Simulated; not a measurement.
# Br2O2Sc2, r2SCAN: a self-consistent calculation at fixed positions

Program: an electronic-structure code (development build), plane waves with its own PAW datasets. The cell matches entry 2206575 of the Crystallography Open Database, at 1.046 times its volume per atom.

## Input

Lengths are in Å, energies in eV and positions fractional. Keys for the starting density, mixing and convergence are left out.

```yaml
crystal:
  lattice:
    - [3.603754, 0.0, 0.0]
    - [0.0, 4.013611, 0.0]
    - [0.0, 0.0, 8.830492]
  atoms:
    - { symbol: Br, position: [0.25, 0.25, 0.16758] }
    - { symbol: Br, position: [0.75, 0.75, 0.83242] }
    - { symbol: O, position: [0.75, 0.75, 0.4679] }
    - { symbol: O, position: [0.25, 0.25, 0.5321] }
    - { symbol: Sc, position: [0.75, 0.25, 0.39341] }
    - { symbol: Sc, position: [0.25, 0.75, 0.60659] }
kpoints:
  mp_grid: { grid: [5, 5, 2], shift: [0.0, 0.0, 0.0] }
magnetization:
  spin_polarized: false
scf:
  occupations: { method: fermi_dirac, width: 0.0514 }
  lower_state_search: "off"
hamiltonian:
  pseudopotentials: { kind: paw }
  xc: r2scan
basis:
  ecutwfc: 500
```

## Result

- Free energy: -11017.1699 eV per cell, -1836.1950 eV per atom (its zero depends on the PAW datasets)
- Energy extrapolated to zero smearing: -11017.1699 eV per cell
- Valence electrons: 48
- k-points at the start of the run: 18
- Spin: not polarised

Electrons near each atom are the smooth valence density's integral over a sphere (radii in Å: Br 1.40, O 0.95, Sc 1.40). The spheres may overlap, only waves up to 11 Å⁻¹ are summed, and the values aren't ionic charges.

| Atom | Electrons |
|---|---|
| Br 1 | 6.13 |
| Br 2 | 6.13 |
| O 3 | 5.76 |
| O 4 | 5.76 |
| Sc 5 | 9.70 |
| Sc 6 | 9.70 |

Long-wave Fourier components of the smooth valence density, as the integral over the cell of the density times exp(-iG·r), in electrons:

| h k l | d, Å | Re | Im |
|---|---|---|---|
| 0 0 1 | 8.831 | -20.8 | 0.00 |
| 0 0 2 | 4.415 | 8.71 | 0.00 |
| 0 1 1 | 3.654 | -13.7 | 0.00 |
| 0 1 -1 | 3.654 | 13.7 | 0.00 |
| 1 0 1 | 3.337 | 4.24 | 0.00 |
| 1 0 -1 | 3.337 | -4.24 | 0.00 |
| 0 1 2 | 2.970 | 3.78 | 0.00 |
| 0 1 -2 | 2.970 | -3.78 | 0.00 |
| 0 0 3 | 2.943 | -7.84 | 0.00 |
| 1 0 2 | 2.792 | -19.1 | 0.00 |
| 1 0 -2 | 2.792 | 19.1 | 0.00 |
| 1 1 0 | 2.682 | -1.64 | 0.00 |
| 1 -1 0 | 2.682 | 1.64 | 0.00 |
| 1 1 1 | 2.566 | -2.49 | 0.00 |

This state isn't known to be the ground state.
